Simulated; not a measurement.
# Ta2S4Sn2, r2SCAN: a self-consistent calculation at fixed positions

Program: an electronic-structure code (development build), plane waves with its own PAW datasets. The cell is a slab in vacuum. It was generated, and needn't be a real material.

## Input

Lengths are in Å, energies in eV and positions fractional. Keys for the starting density, mixing and convergence are left out.

```yaml
crystal:
  lattice:
    - [16.844141, 0.0, 0.0]
    - [0.05345, 3.1939, 0.0]
    - [0.0, 0.0, 14.612893]
  atoms:
    - { symbol: Ta, position: [0.24907, 0.53472, 0.099553] }
    - { symbol: Ta, position: [0.753411, 0.106427, 0.167796] }
    - { symbol: S, position: [0.154908, 0.115802, 0.037804] }
    - { symbol: S, position: [0.668973, 0.103397, 0.036335] }
    - { symbol: S, position: [0.347374, 0.11653, 0.025406] }
    - { symbol: S, position: [0.846182, 0.022333, 0.037504] }
    - { symbol: Sn, position: [0.000861, 0.035785, 0.034081] }
    - { symbol: Sn, position: [0.513731, 0.112636, 0.023591] }
kpoints:
  mp_grid: { grid: [1, 6, 1], shift: [0.0, 0.5, 0.0] }
magnetization:
  spin_polarized: false
scf:
  occupations: { method: fermi_dirac }
  lower_state_search: "off"
hamiltonian:
  pseudopotentials: { kind: paw }
  xc: r2scan
basis:
  ecutwfc: 500
```

## Result

- Free energy: -35584.7361 eV per cell, -4448.0920 eV per atom (its zero depends on the PAW datasets)
- Energy extrapolated to zero smearing: -35584.6139 eV per cell
- Valence electrons: 78
- k-points at the start of the run: 3
- Spin: not polarised

Electrons near each atom are the smooth valence density's integral over a sphere (radii in Å: Ta 1.40, S 1.32, Sn 1.40). The spheres may overlap, only waves up to 11 Å⁻¹ are summed, and the values aren't ionic charges.

| Atom | Electrons |
|---|---|
| Ta 1 | 11.12 |
| Ta 2 | 10.87 |
| S 3 | 5.49 |
| S 4 | 5.27 |
| S 5 | 5.33 |
| S 6 | 5.22 |
| Sn 7 | 12.08 |
| Sn 8 | 12.04 |

Long-wave Fourier components of the smooth valence density, as its integral over the cell times exp(-iG·r), in electrons:

| h k l | d, Å | Re | Im |
|---|---|---|---|
| 1 0 0 | 16.842 | 0.79 | 1.39 |
| 0 0 1 | 14.613 | 65.8 | -28.0 |
| 1 0 1 | 11.037 | 4.36 | -4.01 |
| 1 0 -1 | 11.037 | -3.56 | -1.03 |
| 2 0 0 | 8.421 | -6.66 | -1.42 |
| 0 0 2 | 7.306 | 40.2 | -38.0 |
| 2 0 1 | 7.296 | 1.09 | 12.2 |
| 2 0 -1 | 7.296 | 1.57 | -15.2 |
| 1 0 2 | 6.703 | -0.49 | -10.5 |
| 1 0 -2 | 6.703 | -0.51 | -5.67 |
| 3 0 0 | 5.614 | -0.35 | 1.43 |
| 2 0 2 | 5.519 | 15.7 | 11.9 |
| 2 0 -2 | 5.519 | 17.2 | -15.1 |
| 3 0 1 | 5.240 | -2.69 | 4.77 |

This state isn't known to be the ground state.
